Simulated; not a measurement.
# Ag4CdZn2, PBE: a self-consistent calculation at fixed positions

Program: an electronic-structure code (development build), plane waves with its own PAW datasets. The cell is a crystal's, with a point defect. It was generated, and needn't be a real material.

## Input

Lengths are in Å, energies in eV and positions fractional. Keys for the starting density, mixing and convergence are left out.

```yaml
crystal:
  lattice:
    - [-3.230583, 6.378593, 3.543372]
    - [3.14039, -0.018774, 3.490727]
    - [3.259868, 3.273065, -0.138252]
  atoms:
    - { symbol: Ag, position: [0.126429, 0.358506, 0.271129] }
    - { symbol: Ag, position: [0.628904, 0.866778, 0.251687] }
    - { symbol: Ag, position: [0.383623, 0.115629, 0.7606] }
    - { symbol: Ag, position: [0.87369, 0.624217, 0.747723] }
    - { symbol: Cd, position: [0.001275, 0.988667, 0.002181] }
    - { symbol: Zn, position: [0.253492, 0.759359, 0.491683] }
    - { symbol: Zn, position: [0.739092, 0.255572, 0.52155] }
kpoints:
  mp_grid: { grid: [3, 4, 5], shift: [0.5, 0.5, 0.0] }
magnetization:
  spin_polarized: false
scf:
  occupations: { method: fermi_dirac, width: 0.0123 }
  lower_state_search: "off"
hamiltonian:
  pseudopotentials: { kind: paw }
  xc: pbe
basis:
  ecutwfc: 420
```

## Result

- Free energy: -45253.8648 eV per cell, -6464.8378 eV per atom (its zero depends on the PAW datasets)
- Energy extrapolated to zero smearing: -45253.8640 eV per cell
- Valence electrons: 120
- k-points at the start of the run: 30
- Spin: not polarised

Electrons near each atom are the smooth valence density's integral over a sphere (radii in Å: Ag 1.40, Cd 1.40, Zn 1.40). The spheres may overlap, only waves up to 11 Å⁻¹ are summed, and the values aren't ionic charges.

| Atom | Electrons |
|---|---|
| Ag 1 | 17.99 |
| Ag 2 | 17.92 |
| Ag 3 | 17.90 |
| Ag 4 | 17.98 |
| Cd 5 | 18.76 |
| Zn 6 | 11.02 |
| Zn 7 | 11.04 |

Long-wave Fourier components of the smooth valence density, as its integral over the cell times exp(-iG·r), in electrons:

| h k l | d, Å | Re | Im |
|---|---|---|---|
| 1 0 0 | 7.669 | 17.0 | 0.82 |
| 0 1 0 | 4.190 | 17.3 | 1.21 |
| 1 0 1 | 4.004 | 12.2 | -0.54 |
| 0 0 1 | 3.980 | -4.70 | 0.68 |
| 0 1 1 | 3.884 | 18.0 | 1.22 |
| 2 0 0 | 3.834 | -2.95 | -1.20 |
| 1 -1 0 | 3.796 | -2.25 | -2.59 |
| 1 1 1 | 3.777 | -3.57 | 2.00 |
| 1 1 0 | 3.568 | -23.1 | -1.46 |
| 2 0 1 | 3.234 | -21.1 | 4.38 |
| 1 -1 -1 | 3.219 | -21.7 | 2.39 |
| 1 0 -1 | 3.196 | 14.8 | 1.28 |
| 2 1 1 | 3.044 | 15.4 | 1.51 |
| 2 -1 0 | 2.938 | 16.3 | 0.22 |

This state isn't known to be the ground state.
